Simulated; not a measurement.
# Al4Lu2Ge4, PBE: a self-consistent calculation at fixed positions

Program: an electronic-structure code (development build), plane waves with its own PAW datasets. The cell is strained, with displaced atoms. It was generated, and needn't be a real material.

## Input

Lengths are in Å, energies in eV and positions fractional. Keys for the starting density, mixing and convergence are left out.

```yaml
crystal:
  lattice:
    - [5.957998, 3.538224, 0.085418]
    - [-1.984077, 3.534895, 0.000184]
    - [0.067767, 0.039464, 6.338414]
  atoms:
    - { symbol: Al, position: [0.171533, 0.484399, 0.661335] }
    - { symbol: Al, position: [0.640274, 0.043221, 0.651118] }
    - { symbol: Al, position: [0.340966, 0.080313, 0.360572] }
    - { symbol: Al, position: [0.843537, 0.538624, 0.3678] }
    - { symbol: Lu, position: [0.000499, 0.027908, 0.994567] }
    - { symbol: Lu, position: [0.446053, 0.54051, 0.002993] }
    - { symbol: Ge, position: [0.15171, 0.470012, 0.225223] }
    - { symbol: Ge, position: [0.67089, 0.939175, 0.233313] }
    - { symbol: Ge, position: [0.351342, 0.045478, 0.766186] }
    - { symbol: Ge, position: [0.823751, 0.51518, 0.75268] }
kpoints:
  mp_grid: { grid: [3, 5, 3], shift: [0.5, 0.0, 0.5] }
magnetization:
  spin_polarized: false
scf:
  occupations: { method: fermi_dirac }
  lower_state_search: "off"
hamiltonian:
  pseudopotentials: { kind: paw }
  xc: pbe
basis:
  ecutwfc: 420
```

## Result

- Free energy: -48793.8052 eV per cell, -4879.3805 eV per atom (its zero depends on the PAW datasets)
- Energy extrapolated to zero smearing: -48793.7505 eV per cell
- Valence electrons: 118
- k-points at the start of the run: 23
- Spin: not polarised

Electrons near each atom are the smooth valence density's integral over a sphere (radii in Å: Al 1.40, Lu 1.40, Ge 1.40). The spheres may overlap, only waves up to 11 Å⁻¹ are summed, and the values aren't ionic charges.

| Atom | Electrons |
|---|---|
| Al 1 | 2.38 |
| Al 2 | 2.54 |
| Al 3 | 2.40 |
| Al 4 | 2.49 |
| Lu 5 | 23.10 |
| Lu 6 | 23.25 |
| Ge 7 | 13.61 |
| Ge 8 | 13.38 |
| Ge 9 | 13.71 |
| Ge 10 | 13.36 |

Long-wave Fourier components of the smooth valence density, as its integral over the cell times exp(-iG·r), in electrons:

| h k l | d, Å | Re | Im |
|---|---|---|---|
| 1 0 0 | 6.926 | 0.38 | -5.97 |
| 0 0 1 | 6.337 | 44.9 | 0.81 |
| 1 0 1 | 4.734 | 0.88 | -10.3 |
| 1 0 -1 | 4.619 | 1.45 | -6.32 |
| 0 1 0 | 4.052 | -0.88 | 0.76 |
| 1 1 0 | 3.535 | 4.86 | -2.51 |
| 2 0 0 | 3.463 | 13.2 | 11.3 |
| 1 -1 0 | 3.461 | 19.4 | 13.6 |
| 0 1 -1 | 3.415 | -3.61 | 0.52 |
| 0 1 1 | 3.413 | 4.80 | 2.56 |
| 0 0 2 | 3.168 | -4.61 | -2.18 |
| 1 1 1 | 3.104 | 59.2 | 1.31 |
| 1 1 -1 | 3.071 | 6.48 | -2.76 |
| 2 0 1 | 3.071 | -2.99 | 9.63 |

This state isn't known to be the ground state.
